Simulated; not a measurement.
# Co3Ta3O6, RPBE: a self-consistent calculation at fixed positions

Program: an electronic-structure code (development build), plane waves with its own PAW datasets. The cell is a known structure type with other elements put in, at an estimated volume. It was generated, and needn't be a real material.

## Input

Lengths are in Å, energies in eV and positions fractional. Keys for the starting density, mixing and convergence are left out.

```yaml
crystal:
  lattice:
    - [5.12029142, 0.0, 0.0]
    - [-2.56014521, 4.43430317, 0.0]
    - [0.0, 0.0, 5.89052301]
  atoms:
    - { symbol: Co, position: [0.5, 0.0, 0.3333] }
    - { symbol: Co, position: [0.0, 0.5, 0.66663] }
    - { symbol: Co, position: [0.5, 0.5, 0.99997] }
    - { symbol: Ta, position: [0.65, 0.0, 0.8333] }
    - { symbol: Ta, position: [0.0, 0.65, 0.16663] }
    - { symbol: Ta, position: [0.35, 0.35, 0.49997] }
    - { symbol: O, position: [0.41, 0.19, 0.15] }
    - { symbol: O, position: [0.81, 0.22, 0.48333] }
    - { symbol: O, position: [0.78, 0.59, 0.81667] }
    - { symbol: O, position: [0.19, 0.41, 0.85] }
    - { symbol: O, position: [0.22, 0.81, 0.51667] }
    - { symbol: O, position: [0.59, 0.78, 0.18333] }
kpoints:
  mp_grid: { grid: [4, 4, 3], shift: [0.0, 0.0, 0.0] }
magnetization:
  spin_polarized: false
scf:
  occupations: { method: fermi_dirac, width: 0.0124 }
  lower_state_search: "off"
hamiltonian:
  pseudopotentials: { kind: paw }
  xc: rpbe
basis:
  ecutwfc: 420
```

## Result

- Free energy: -48621.8888 eV per cell, -4051.8241 eV per atom (its zero depends on the PAW datasets)
- Energy extrapolated to zero smearing: -48621.8860 eV per cell
- Valence electrons: 126
- k-points at the start of the run: 10
- Spin: not polarised

Electrons near each atom are the smooth valence density's integral over a sphere (radii in Å: Co 1.39, Ta 1.40, O 0.95). The spheres may overlap, only waves up to 11 Å⁻¹ are summed, and the values aren't ionic charges.

| Atom | Electrons |
|---|---|
| Co 1 | 20.33 |
| Co 2 | 20.33 |
| Co 3 | 20.33 |
| Ta 4 | 11.07 |
| Ta 5 | 11.07 |
| Ta 6 | 11.07 |
| O 7 | 5.94 |
| O 8 | 5.94 |
| O 9 | 5.94 |
| O 10 | 5.94 |
| O 11 | 5.94 |
| O 12 | 5.94 |

Long-wave Fourier components of the smooth valence density, as its integral over the cell times exp(-iG·r), in electrons:

| h k l | d, Å | Re | Im |
|---|---|---|---|
| 0 1 0 | 4.434 | -19.1 | 0.00 |
| 1 0 0 | 4.434 | -19.1 | 0.00 |
| 1 -1 0 | 4.434 | -19.1 | 0.00 |
| 0 1 1 | 3.543 | -7.79 | -13.5 |
| 0 1 -1 | 3.543 | -17.6 | 30.4 |
| 1 0 1 | 3.543 | -17.6 | 30.4 |
| 1 0 -1 | 3.543 | -7.79 | -13.5 |
| 1 -1 1 | 3.543 | 15.6 | 0.00 |
| 1 -1 -1 | 3.543 | 35.1 | -0.01 |
| 1 1 0 | 2.560 | -23.4 | 10.9 |
| 1 -2 0 | 2.560 | -23.4 | 10.9 |
| 2 -1 0 | 2.560 | -23.4 | -10.9 |
| 0 1 2 | 2.453 | -6.08 | 10.5 |
| 0 1 -2 | 2.453 | -15.8 | -27.3 |

This state isn't known to be the ground state.
